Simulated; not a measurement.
# K2S4Lu2, a composed functional: a self-consistent calculation at fixed positions

Program: an electronic-structure code (development build), plane waves with its own PAW datasets. The cell is a known structure type with other elements put in, then strained and with its atoms displaced. It was generated, and needn't be a real material.

## Input

Lengths are in Å, energies in eV and positions fractional. Keys for the starting density, mixing and convergence are left out.

```yaml
crystal:
  lattice:
    - [3.436417, -0.001096, 0.003275]
    - [-1.719158, 2.979299, -0.001686]
    - [0.016034, -0.000274, 16.822931]
  atoms:
    - { symbol: K, position: [0.029929, 0.026338, 0.006252] }
    - { symbol: K, position: [0.968595, 0.952882, 0.491632] }
    - { symbol: S, position: [0.354066, 0.682649, 0.16476] }
    - { symbol: S, position: [0.611576, 0.335911, 0.642446] }
    - { symbol: S, position: [0.319626, 0.619632, 0.347629] }
    - { symbol: S, position: [0.653331, 0.327458, 0.840104] }
    - { symbol: Lu, position: [0.899476, 0.932349, 0.255113] }
    - { symbol: Lu, position: [0.036404, 0.087322, 0.743926] }
kpoints:
  mp_grid: { grid: [4, 4, 1], shift: [0, 0, 0] }
magnetization:
  spin_polarized: false
scf:
  occupations: { method: gaussian, width: 0.0662 }
hamiltonian:
  pseudopotentials: { kind: paw }
  xc:
    exchange: pbe
    correlation: pbe
    exx: [{ coeff: 0.29, omega: 1.137 }, { coeff: 0.127 }]
basis:
  ecutwfc: 420
```

## Result

The hybrid ran on the mesh above. Its free energy and density were then corrected to a 6×6×1 mesh, by adding the change that a PBE run showed between the two meshes.

- Free energy: -36159.4598 eV per cell, -4519.9325 eV per atom (its zero depends on the PAW datasets)
- Valence electrons: 92
- k-points at the start of the run: 10
- Spin: not polarised

Electrons near each atom are the smooth valence density's integral over a sphere (radii in Å: K 1.40, S 1.32, Lu 1.40). The spheres may overlap, only waves up to 11 Å⁻¹ are summed, and the values aren't ionic charges.

| Atom | Electrons |
|---|---|
| K 1 | 7.84 |
| K 2 | 7.88 |
| S 3 | 5.67 |
| S 4 | 5.52 |
| S 5 | 5.64 |
| S 6 | 5.54 |
| Lu 7 | 23.46 |
| Lu 8 | 23.21 |

Long-wave Fourier components of the smooth valence density, as its integral over the cell times exp(-iG·r), in electrons:

| h k l | d, Å | Re | Im |
|---|---|---|---|
| 0 0 1 | 16.823 | -2.66 | -1.10 |
| 0 0 2 | 8.412 | -38.9 | -0.11 |
| 0 0 3 | 5.608 | 3.94 | -0.57 |
| 0 0 4 | 4.206 | 40.2 | 0.23 |
| 0 0 5 | 3.365 | -3.41 | -2.73 |
| 0 1 0 | 2.979 | 34.4 | -1.61 |
| 1 -1 0 | 2.978 | 39.5 | 8.26 |
| 1 0 0 | 2.976 | 34.1 | 5.65 |
| 0 1 -1 | 2.933 | -23.5 | -0.77 |
| 0 1 1 | 2.933 | 23.1 | -2.82 |
| 1 -1 1 | 2.933 | 4.51 | -0.43 |
| 1 0 1 | 2.931 | 6.22 | 0.20 |
| 1 -1 -1 | 2.931 | -7.89 | 0.79 |
| 1 0 -1 | 2.930 | -7.81 | -3.52 |

This state isn't known to be the ground state.
